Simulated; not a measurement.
# LuCu5, a composed functional: a self-consistent calculation at fixed positions

Program: an electronic-structure code (development build), plane waves with its own PAW datasets. The cell matches entry 1524585 of the Crystallography Open Database, at 1.048 times its volume per atom.

## Input

Lengths are in Å, energies in eV and positions fractional. Keys for the starting density, mixing and convergence are left out.

```yaml
crystal:
  lattice:
    - [0.0, 3.539546, 3.539546]
    - [3.539546, 0.0, 3.539546]
    - [3.539546, 3.539546, 0.0]
  atoms:
    - { symbol: Lu, position: [0.0, 0.0, 0.0] }
    - { symbol: Cu, position: [0.625, 0.625, 0.625] }
    - { symbol: Cu, position: [0.125, 0.625, 0.625] }
    - { symbol: Cu, position: [0.625, 0.625, 0.125] }
    - { symbol: Cu, position: [0.625, 0.125, 0.625] }
    - { symbol: Cu, position: [0.25, 0.25, 0.25] }
kpoints:
  mp_grid: { grid: [3, 3, 3], shift: [0, 0, 0] }
magnetization:
  spin_polarized: false
scf:
  occupations: { method: fermi_dirac }
hamiltonian:
  pseudopotentials: { kind: paw }
  xc:
    exchange: pbe
    correlation: pbe
    exx: { coeff: 0.288, omega: 0.243 }
basis:
  ecutwfc: 420
```

## Result

The hybrid ran on the mesh above. Its free energy and density were then corrected to a 5×5×5 mesh, by adding the change that a PBE run showed between the two meshes.

- Free energy: -47853.0897 eV per cell, -7975.5149 eV per atom (its zero depends on the PAW datasets)
- Valence electrons: 120
- k-points at the start of the run: 4
- Spin: not polarised

Electrons near each atom are the smooth valence density's integral over a sphere (radii in Å: Lu 1.40, Cu 1.40). The spheres may overlap, only waves up to 11 Å⁻¹ are summed, and the values aren't ionic charges.

| Atom | Electrons |
|---|---|
| Lu 1 | 22.69 |
| Cu 2 | 18.68 |
| Cu 3 | 18.68 |
| Cu 4 | 18.68 |
| Cu 5 | 18.68 |
| Cu 6 | 18.20 |

Long-wave Fourier components of the smooth valence density, as its integral over the cell times exp(-iG·r), in electrons:

| h k l | d, Å | Re | Im |
|---|---|---|---|
| 0 0 1 | 4.087 | -3.24 | 6.76 |
| 0 1 0 | 4.087 | -3.24 | 6.76 |
| 1 0 0 | 4.087 | -3.24 | 6.76 |
| 1 1 1 | 4.087 | -3.24 | -6.76 |
| 0 1 1 | 3.539 | 3.01 | 0.00 |
| 1 0 1 | 3.539 | 3.01 | 0.00 |
| 1 1 0 | 3.539 | 3.01 | 0.00 |
| 1 2 1 | 2.503 | 28.5 | 0.00 |
| 2 1 1 | 2.503 | 28.5 | 0.00 |
| 0 1 -1 | 2.503 | 28.5 | 0.00 |
| 1 0 -1 | 2.503 | 28.5 | 0.00 |
| 1 1 2 | 2.503 | 28.5 | 0.00 |
| 1 -1 0 | 2.503 | 28.5 | 0.00 |
| 1 2 0 | 2.134 | 30.3 | 29.0 |

This state isn't known to be the ground state.
